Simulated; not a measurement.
# Mn2Ti2Ga6, RPBE: a self-consistent calculation at fixed positions

Program: an electronic-structure code (development build), plane waves with its own PAW datasets. The cell is a known structure type with other elements put in, at an estimated volume. It was generated, and needn't be a real material.

## Input

Lengths are in Å, energies in eV and positions fractional. Keys for the starting density, mixing and convergence are left out.

```yaml
crystal:
  lattice:
    - [3.041531, 5.268083, 0.0]
    - [-3.041531, 5.268083, 0.0]
    - [-3.041531, 1.756024, 5.337048]
  atoms:
    - { symbol: Mn, position: [0.27616, 0.44768, 0.82848] }
    - { symbol: Mn, position: [0.77616, 0.44768, 0.32848] }
    - { symbol: Ti, position: [0.0, 0.0, 0.0] }
    - { symbol: Ti, position: [0.5, 0.0, 0.5] }
    - { symbol: Ga, position: [0.1235, 0.1558, 0.1902] }
    - { symbol: Ga, position: [0.7207, 0.9333, 0.1902] }
    - { symbol: Ga, position: [0.346, 0.5305, 0.1902] }
    - { symbol: Ga, position: [0.2207, 0.1558, 0.6902] }
    - { symbol: Ga, position: [0.846, 0.9333, 0.6902] }
    - { symbol: Ga, position: [0.6235, 0.5305, 0.6902] }
kpoints:
  mp_grid: { grid: [4, 4, 4], shift: [0.0, 0.0, 0.5] }
magnetization:
  spin_polarized: false
scf:
  occupations: { method: fermi_dirac, width: 0.1244 }
  lower_state_search: "off"
hamiltonian:
  pseudopotentials: { kind: paw }
  xc: rpbe
basis:
  ecutwfc: 420
```

## Result

- Free energy: -35535.1630 eV per cell, -3553.5163 eV per atom (its zero depends on the PAW datasets)
- Energy extrapolated to zero smearing: -35534.8498 eV per cell
- Valence electrons: 132
- k-points at the start of the run: 10
- Spin: not polarised

Electrons near each atom are the smooth valence density's integral over a sphere (radii in Å: Mn 1.40, Ti 1.40, Ga 1.40). The spheres may overlap, only waves up to 11 Å⁻¹ are summed, and the values aren't ionic charges.

| Atom | Electrons |
|---|---|
| Mn 1 | 14.40 |
| Mn 2 | 14.40 |
| Ti 3 | 11.79 |
| Ti 4 | 11.79 |
| Ga 5 | 12.34 |
| Ga 6 | 12.34 |
| Ga 7 | 12.34 |
| Ga 8 | 12.34 |
| Ga 9 | 12.34 |
| Ga 10 | 12.34 |

Long-wave Fourier components of the smooth valence density, as its integral over the cell times exp(-iG·r), in electrons:

| h k l | d, Å | Re | Im |
|---|---|---|---|
| 0 1 0 | 4.401 | 5.64 | -13.1 |
| 1 0 -1 | 4.401 | 5.64 | -13.1 |
| 1 1 1 | 4.401 | 5.64 | 13.1 |
| 1 0 1 | 3.187 | 22.8 | -16.4 |
| 1 1 -1 | 3.187 | 22.8 | 16.4 |
| 0 1 2 | 3.187 | 22.8 | -16.4 |
| 1 2 1 | 3.042 | 11.0 | 0.00 |
| 1 -1 -1 | 3.042 | 11.0 | 0.00 |
| 2 1 0 | 3.042 | 11.0 | 0.00 |
| 0 0 2 | 2.668 | -34.3 | -18.6 |
| 1 -1 0 | 2.643 | 35.5 | 14.0 |
| 1 2 0 | 2.643 | -35.5 | 14.0 |
| 1 -1 -2 | 2.643 | -35.5 | 14.0 |
| 2 1 1 | 2.643 | -35.5 | -14.0 |

This state isn't known to be the ground state.
